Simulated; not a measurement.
# S2Ho2CdO2, r2SCAN +U: a self-consistent calculation at fixed positions

Program: an electronic-structure code (development build), plane waves with its own PAW datasets. The cell is a stack of two films. It was generated, and needn't be a real material.

## Input

Lengths are in Å, energies in eV and positions fractional. Keys for the starting density, mixing and convergence are left out.

```yaml
crystal:
  lattice:
    - [3.800892, 0.026528, 0.019978]
    - [1.877472, -3.273489, 0.022632]
    - [0.053325, -0.03897, 10.150978]
  atoms:
    - { symbol: S, position: [0.759842, 0.77863, 0.230837] }
    - { symbol: S, position: [0.071674, 0.207121, 0.58933] }
    - { symbol: Ho, position: [0.08225, 0.198572, 0.08227], spin: 4.0 }
    - { symbol: Ho, position: [0.423601, 0.498319, 0.414648], spin: -4.0 }
    - { symbol: Cd, position: [0.507657, 0.093645, 0.830748] }
    - { symbol: O, position: [0.746866, 0.46249, 0.891509] }
    - { symbol: O, position: [0.192889, 0.82615, 0.764867] }
kpoints:
  mp_grid: { grid: [5, 6, 2], shift: [0.0, 0.5, 0.0] }
magnetization:
  spin_polarized: true
scf:
  occupations: { method: fermi_dirac }
hamiltonian:
  pseudopotentials: { kind: paw }
  xc: r2scan
  hubbard:
    projectors: all-electron-ortho-atomic
    sites: [{ species: Ho, l: f, u_eff: 7.06 }]
basis:
  ecutwfc: 500
```

## Result

- Free energy: -33883.6762 eV per cell, -4840.5252 eV per atom (its zero depends on the PAW datasets)
- Energy extrapolated to zero smearing: -33883.6457 eV per cell
- Valence electrons: 86
- k-points at the start of the run: 30
- Spin: collinear
- Total spin moment of the cell: about -0.3 μB

Electrons near each atom are the smooth valence density's integral over a sphere (radii in Å: S 1.32, Ho 1.40, Cd 1.40, O 0.95). The spheres may overlap, only waves up to 11 Å⁻¹ are summed, and the values aren't ionic charges. The spin moments are the program's own, from other spheres that don't overlap.

| Atom | Electrons | Spin moment, μB |
|---|---|---|
| S 1 | 5.59 | 0.01 |
| S 2 | 5.26 | -0.04 |
| Ho 3 | 18.91 | 4.06 |
| Ho 4 | 18.70 | -4.07 |
| Cd 5 | 18.95 | -0.01 |
| O 6 | 5.63 | -0.07 |
| O 7 | 5.53 | -0.49 |

Long-wave Fourier components of the smooth valence density, as its integral over the cell times exp(-iG·r), in electrons:

| h k l | d, Å | Re | Im |
|---|---|---|---|
| 0 0 1 | 10.150 | 10.5 | 3.82 |
| 0 0 2 | 5.075 | 1.49 | 16.0 |
| 0 0 3 | 3.383 | -18.1 | -23.6 |
| 1 0 0 | 3.310 | -9.95 | -10.8 |
| 0 1 0 | 3.286 | 0.92 | -18.4 |
| 1 1 0 | 3.270 | 0.64 | -6.27 |
| 1 0 1 | 3.152 | 9.77 | -4.59 |
| 1 0 -1 | 3.142 | 14.5 | 13.6 |
| 0 1 1 | 3.134 | 18.3 | 1.23 |
| 1 1 1 | 3.125 | -21.8 | -21.3 |
| 0 1 -1 | 3.119 | 16.3 | -26.8 |
| 1 1 -1 | 3.101 | -11.5 | -7.54 |
| 1 0 2 | 2.779 | 1.81 | -35.9 |
| 0 1 2 | 2.768 | -17.6 | -19.4 |

This state isn't known to be the ground state. An open f shell has many self-consistent states, and a run often ends in a higher one.
